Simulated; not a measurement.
# Cr3Al12, PBE: a self-consistent calculation at fixed positions

Program: an electronic-structure code (development build), plane waves with its own PAW datasets. The cell is strained, with displaced atoms. It was generated, and needn't be a real material.

## Input

Lengths are in Å, energies in eV and positions fractional. Keys for the starting density, mixing and convergence are left out.

```yaml
crystal:
  lattice:
    - [5.331966, -0.159562, -0.072653]
    - [2.935348, -8.790458, 0.123286]
    - [1.020731, 0.063739, -4.9151]
  atoms:
    - { symbol: Cr, position: [0.259565, 0.302552, 0.180496] }
    - { symbol: Cr, position: [0.568516, 0.716956, 0.149349] }
    - { symbol: Al, position: [0.365306, 0.958527, 0.9658] }
    - { symbol: Cr, position: [0.781468, 0.996438, 0.817099] }
    - { symbol: Al, position: [0.62357, 0.979511, 0.377868] }
    - { symbol: Al, position: [0.767474, 0.210592, 0.136281] }
    - { symbol: Al, position: [0.997003, 0.746021, 0.082011] }
    - { symbol: Al, position: [0.481061, 0.261676, 0.657628] }
    - { symbol: Al, position: [0.719294, 0.746916, 0.657171] }
    - { symbol: Al, position: [0.953821, 0.146147, 0.566018] }
    - { symbol: Al, position: [0.084222, 0.865165, 0.540244] }
    - { symbol: Al, position: [0.851567, 0.442299, 0.445392] }
    - { symbol: Al, position: [0.264096, 0.526509, 0.488624] }
    - { symbol: Al, position: [0.992552, 0.435115, 0.918336] }
    - { symbol: Al, position: [0.506406, 0.485653, 0.890242] }
kpoints:
  mp_grid: { grid: [4, 2, 4], shift: [0.5, 0.0, 0.0] }
magnetization:
  spin_polarized: false
scf:
  occupations: { method: fermi_dirac }
  lower_state_search: "off"
hamiltonian:
  pseudopotentials: { kind: paw }
  xc: pbe
basis:
  ecutwfc: 420
```

## Result

- Free energy: -16577.5003 eV per cell, -1105.1667 eV per atom (its zero depends on the PAW datasets)
- Energy extrapolated to zero smearing: -16577.3662 eV per cell
- Valence electrons: 78
- k-points at the start of the run: 16
- Spin: not polarised

Electrons near each atom are the smooth valence density's integral over a sphere (radii in Å: Cr 1.40, Al 1.40). The spheres may overlap, only waves up to 11 Å⁻¹ are summed, and the values aren't ionic charges.

| Atom | Electrons |
|---|---|
| Cr 1 | 13.73 |
| Cr 2 | 13.53 |
| Al 3 | 2.27 |
| Cr 4 | 14.23 |
| Al 5 | 2.34 |
| Al 6 | 2.32 |
| Al 7 | 2.24 |
| Al 8 | 2.53 |
| Al 9 | 2.44 |
| Al 10 | 2.66 |
| Al 11 | 2.94 |
| Al 12 | 2.52 |
| Al 13 | 2.29 |
| Al 14 | 2.62 |
| Al 15 | 2.43 |

Long-wave Fourier components of the smooth valence density, as its integral over the cell times exp(-iG·r), in electrons:

| h k l | d, Å | Re | Im |
|---|---|---|---|
| 0 1 0 | 8.694 | 5.04 | -0.03 |
| 1 1 0 | 5.074 | -10.8 | 6.49 |
| 0 0 1 | 4.898 | 14.5 | -7.26 |
| 1 0 0 | 4.890 | -7.74 | 7.37 |
| 0 2 0 | 4.347 | -6.71 | 5.36 |
| 0 1 -1 | 4.339 | 1.93 | -12.1 |
| 0 1 1 | 4.199 | 0.06 | 16.6 |
| 1 2 0 | 4.006 | 19.2 | 17.0 |
| 1 1 1 | 3.944 | -19.6 | 11.4 |
| 1 0 1 | 3.908 | -21.2 | 11.3 |
| 1 -1 0 | 3.746 | 17.6 | 21.6 |
| 1 2 1 | 3.341 | 6.87 | -5.00 |
| 0 2 -1 | 3.315 | -6.40 | -22.9 |
| 1 -1 1 | 3.277 | 8.02 | -0.71 |

This state isn't known to be the ground state.
